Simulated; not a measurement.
# Te2Th2O2, PBE: a self-consistent calculation at fixed positions

Program: an electronic-structure code (development build), plane waves with its own PAW datasets. The cell is strained, with displaced atoms. It was generated, and needn't be a real material.

## Input

Lengths are in Å, energies in eV and positions fractional. Keys for the starting density, mixing and convergence are left out.

```yaml
crystal:
  lattice:
    - [4.143255, 0.004661, -0.046962]
    - [0.004661, 4.210212, -0.04007]
    - [-0.085984, -0.073364, 7.343504]
  atoms:
    - { symbol: Te, position: [0.267138, 0.251795, 0.630812] }
    - { symbol: Te, position: [0.748297, 0.720186, 0.37655] }
    - { symbol: Th, position: [0.248053, 0.22732, 0.182786] }
    - { symbol: Th, position: [0.769745, 0.754235, 0.842825] }
    - { symbol: O, position: [0.777236, 0.2547, 0.994932] }
    - { symbol: O, position: [0.239373, 0.683239, 0.007075] }
kpoints:
  mp_grid: { grid: [4, 4, 3], shift: [0.5, 0.0, 0.5] }
magnetization:
  spin_polarized: false
scf:
  occupations: { method: fermi_dirac }
  lower_state_search: "off"
hamiltonian:
  pseudopotentials: { kind: paw }
  xc: pbe
basis:
  ecutwfc: 420
```

## Result

- Free energy: -41572.3517 eV per cell, -6928.7253 eV per atom (its zero depends on the PAW datasets)
- Energy extrapolated to zero smearing: -41572.3505 eV per cell
- Valence electrons: 68
- k-points at the start of the run: 24
- Spin: not polarised

Electrons near each atom are the smooth valence density's integral over a sphere (radii in Å: Te 1.40, Th 1.40, O 0.95). The spheres may overlap, only waves up to 11 Å⁻¹ are summed, and the values aren't ionic charges.

| Atom | Electrons |
|---|---|
| Te 1 | 14.25 |
| Te 2 | 14.25 |
| Th 3 | 8.55 |
| Th 4 | 8.58 |
| O 5 | 5.72 |
| O 6 | 5.72 |

Long-wave Fourier components of the smooth valence density, as its integral over the cell times exp(-iG·r), in electrons:

| h k l | d, Å | Re | Im |
|---|---|---|---|
| 0 0 1 | 7.341 | 0.50 | -0.33 |
| 0 1 0 | 4.210 | -3.60 | -0.61 |
| 1 0 0 | 4.142 | 0.72 | -0.05 |
| 0 1 -1 | 3.683 | -6.94 | -0.72 |
| 0 0 2 | 3.671 | 3.47 | 0.84 |
| 1 0 -1 | 3.644 | -3.54 | 0.57 |
| 0 1 1 | 3.622 | 6.43 | 0.99 |
| 1 0 1 | 3.573 | 8.53 | 0.00 |
| 1 1 0 | 2.955 | -17.3 | 0.47 |
| 1 -1 0 | 2.950 | 17.1 | -1.18 |
| 0 1 -2 | 2.794 | 20.1 | 2.95 |
| 1 0 -2 | 2.779 | 24.5 | 0.45 |
| 1 1 -1 | 2.771 | 19.7 | 1.89 |
| 0 1 2 | 2.740 | -24.0 | -0.37 |

This state isn't known to be the ground state.
